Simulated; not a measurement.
# TeSn, r2SCAN: a self-consistent calculation at fixed positions

Program: an electronic-structure code (development build), plane waves with its own PAW datasets. The cell is strained, with displaced atoms. It was generated, and needn't be a real material.

## Input

Lengths are in Å, energies in eV and positions fractional. Keys for the starting density, mixing and convergence are left out.

```yaml
crystal:
  lattice:
    - [0.010229, 3.128069, 3.151283]
    - [3.168908, -0.001064, 3.162576]
    - [3.139932, 3.110386, 0.027913]
  atoms:
    - { symbol: Te, position: [0.448853, 0.40755, 0.571065] }
    - { symbol: Sn, position: [0.992783, 0.984218, 0.054177] }
kpoints:
  mp_grid: { grid: [5, 5, 5], shift: [0.0, 0.5, 0.5] }
magnetization:
  spin_polarized: false
scf:
  occupations: { method: fermi_dirac }
  lower_state_search: "off"
hamiltonian:
  pseudopotentials: { kind: paw }
  xc: r2scan
basis:
  ecutwfc: 500
```

## Result

- Free energy: -13033.8380 eV per cell, -6516.9190 eV per atom (its zero depends on the PAW datasets)
- Energy extrapolated to zero smearing: -13033.8375 eV per cell
- Valence electrons: 30
- k-points at the start of the run: 63
- Spin: not polarised

Electrons near each atom are the smooth valence density's integral over a sphere (radii in Å: Te 1.40, Sn 1.40). The spheres may overlap, only waves up to 11 Å⁻¹ are summed, and the values aren't ionic charges.

| Atom | Electrons |
|---|---|
| Te 1 | 14.16 |
| Sn 2 | 12.15 |

Long-wave Fourier components of the smooth valence density, as its integral over the cell times exp(-iG·r), in electrons:

| h k l | d, Å | Re | Im |
|---|---|---|---|
| 0 1 0 | 3.638 | 0.22 | -5.02 |
| 1 1 1 | 3.637 | -0.57 | -6.57 |
| 1 0 0 | 3.621 | -0.97 | -3.00 |
| 0 0 1 | 3.594 | -0.98 | 1.56 |
| 0 1 1 | 3.149 | 17.9 | -0.67 |
| 1 1 0 | 3.143 | 14.4 | 8.97 |
| 1 0 1 | 3.120 | 17.7 | -3.64 |
| 1 2 1 | 2.239 | 9.49 | 5.36 |
| 1 -1 0 | 2.223 | 12.6 | -2.08 |
| 2 1 1 | 2.220 | 10.7 | 3.91 |
| 1 0 -1 | 2.211 | 10.4 | 6.95 |
| 1 1 2 | 2.210 | 11.9 | -2.97 |
| 0 1 -1 | 2.208 | 8.86 | 8.33 |
| 0 2 1 | 1.906 | 0.67 | -4.34 |

This state isn't known to be the ground state.
